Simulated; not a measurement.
# Ge2Ag2La2, PBE: a self-consistent calculation at fixed positions

Program: an electronic-structure code (development build), plane waves with its own PAW datasets. The cell matches entry 1509369 of the Crystallography Open Database, at 1.022 times its volume per atom.

## Input

Lengths are in Å, energies in eV and positions fractional. Keys for the starting density, mixing and convergence are left out.

```yaml
crystal:
  lattice:
    - [2.296036, 3.976851, 0.0]
    - [-2.296036, 3.976851, 0.0]
    - [0.0, 0.0, 7.95471]
  atoms:
    - { symbol: Ge, position: [0.3333, 0.3334, 0.4582] }
    - { symbol: Ge, position: [0.6666, 0.6667, 0.9582] }
    - { symbol: Ag, position: [0.3333, 0.3334, 0.0014] }
    - { symbol: Ag, position: [0.6666, 0.6667, 0.5014] }
    - { symbol: La, position: [0.0, 0.0, 0.25] }
    - { symbol: La, position: [0.0, 0.0, 0.75] }
kpoints:
  mp_grid: { grid: [5, 5, 3], shift: [0.0, 0.0, 0.5] }
magnetization:
  spin_polarized: false
scf:
  occupations: { method: fermi_dirac }
  lower_state_search: "off"
hamiltonian:
  pseudopotentials: { kind: paw }
  xc: pbe
basis:
  ecutwfc: 420
```

## Result

- Free energy: -36275.1479 eV per cell, -6045.8580 eV per atom (its zero depends on the PAW datasets)
- Energy extrapolated to zero smearing: -36275.1302 eV per cell
- Valence electrons: 88
- k-points at the start of the run: 24
- Spin: not polarised

Electrons near each atom are the smooth valence density's integral over a sphere (radii in Å: Ge 1.40, Ag 1.40, La 1.40). The spheres may overlap, only waves up to 11 Å⁻¹ are summed, and the values aren't ionic charges.

| Atom | Electrons |
|---|---|
| Ge 1 | 12.96 |
| Ge 2 | 12.96 |
| Ag 3 | 18.17 |
| Ag 4 | 18.17 |
| La 5 | 8.18 |
| La 6 | 8.18 |

Long-wave Fourier components of the smooth valence density, as the integral over the cell of the density times exp(-iG·r), in electrons:

| h k l | d, Å | Re | Im |
|---|---|---|---|
| 0 0 2 | 3.977 | 37.2 | 10.7 |
| 0 1 0 | 3.977 | -14.3 | 0.01 |
| 1 0 0 | 3.977 | -14.3 | -0.01 |
| 1 1 0 | 3.977 | -14.3 | 0.00 |
| 0 1 1 | 3.557 | -5.06 | -6.59 |
| 0 1 -1 | 3.557 | 5.05 | -6.59 |
| 1 0 1 | 3.557 | -5.05 | -6.59 |
| 1 0 -1 | 3.557 | 5.06 | -6.59 |
| 1 1 1 | 3.557 | 5.06 | 6.59 |
| 1 1 -1 | 3.557 | -5.06 | 6.59 |
| 0 1 2 | 2.812 | -27.1 | -4.47 |
| 0 1 -2 | 2.812 | -27.1 | 4.48 |
| 1 0 2 | 2.812 | -27.1 | -4.48 |
| 1 0 -2 | 2.812 | -27.1 | 4.47 |

This state isn't known to be the ground state.
